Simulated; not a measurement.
# PtF6Co, PBE +U: a self-consistent calculation at fixed positions

Program: an electronic-structure code (development build), plane waves with its own PAW datasets. The cell is a known structure type with other elements put in, at an estimated volume. It was generated, and needn't be a real material.

## Input

Lengths are in Å, energies in eV and positions fractional. Keys for the starting density, mixing and convergence are left out.

```yaml
crystal:
  lattice:
    - [2.483421, 4.301405, 0.0]
    - [-2.483421, 4.301405, 0.0]
    - [0.0, -2.867604, 4.594499]
  atoms:
    - { symbol: Pt, position: [0.0, 0.0, 0.0] }
    - { symbol: F, position: [0.234, 0.644, 0.745] }
    - { symbol: F, position: [0.867, 0.234, 0.745] }
    - { symbol: F, position: [0.644, 0.867, 0.745] }
    - { symbol: F, position: [0.766, 0.356, 0.255] }
    - { symbol: F, position: [0.133, 0.766, 0.255] }
    - { symbol: F, position: [0.356, 0.133, 0.255] }
    - { symbol: Co, position: [0.5, 0.5, 0.5], spin: 3.0 }
kpoints:
  mp_grid: { grid: [5, 5, 4], shift: [0.0, 0.0, 0.0] }
magnetization:
  spin_polarized: true
scf:
  occupations: { method: tetrahedron }
hamiltonian:
  pseudopotentials: { kind: paw }
  xc: pbe
  hubbard:
    projectors: all-electron-ortho-atomic
    sites:
      - { species: Co, l: d, u_eff: 4.56 }
      - { species: F, l: p, u_eff: 0.0 }
    v: [{ species: [Co, F], l: [d, p], v: 0.58, r_cut: 2.342 }]
basis:
  ecutwfc: 420
```

## Result

- Free energy: -22493.3652 eV per cell, -2811.6707 eV per atom (its zero depends on the PAW datasets)
- Valence electrons: 77
- k-points at the start of the run: 51
- Spin: collinear
- Total spin moment of the cell: about 3.0 μB

Electrons near each atom are the smooth valence density's integral over a sphere (radii in Å: Pt 1.40, F 0.96, Co 1.39). The spheres may overlap, only waves up to 11 Å⁻¹ are summed, and the values aren't ionic charges. The spin moments are the program's own, from other spheres that don't overlap.

| Atom | Electrons | Spin moment, μB |
|---|---|---|
| Pt 1 | 18.08 | 0.04 |
| F 2 | 6.79 | 0.03 |
| F 3 | 6.79 | 0.03 |
| F 4 | 6.79 | 0.03 |
| F 5 | 6.79 | 0.03 |
| F 6 | 6.79 | 0.03 |
| F 7 | 6.79 | 0.03 |
| Co 8 | 16.90 | 2.54 |

Long-wave Fourier components of the smooth valence density, as its integral over the cell times exp(-iG·r), in electrons:

| h k l | d, Å | Re | Im |
|---|---|---|---|
| 0 0 1 | 4.595 | -1.74 | 0.00 |
| 0 1 0 | 4.106 | 1.05 | 0.00 |
| 1 0 0 | 4.106 | 1.05 | 0.00 |
| 1 1 -1 | 4.106 | 1.06 | 0.00 |
| 0 1 -1 | 3.649 | 31.8 | 0.00 |
| 1 0 -1 | 3.649 | 31.8 | 0.00 |
| 1 1 0 | 3.649 | 31.8 | 0.00 |
| 0 1 1 | 2.689 | 15.8 | 0.00 |
| 1 0 1 | 2.689 | 15.8 | 0.00 |
| 1 1 -2 | 2.689 | 15.8 | 0.00 |
| 1 -1 0 | 2.483 | 6.89 | 0.00 |
| 1 2 -1 | 2.483 | 6.89 | 0.00 |
| 2 1 -1 | 2.483 | 6.89 | 0.00 |
| 0 1 -2 | 2.321 | -4.39 | 0.00 |

This state isn't known to be the ground state.
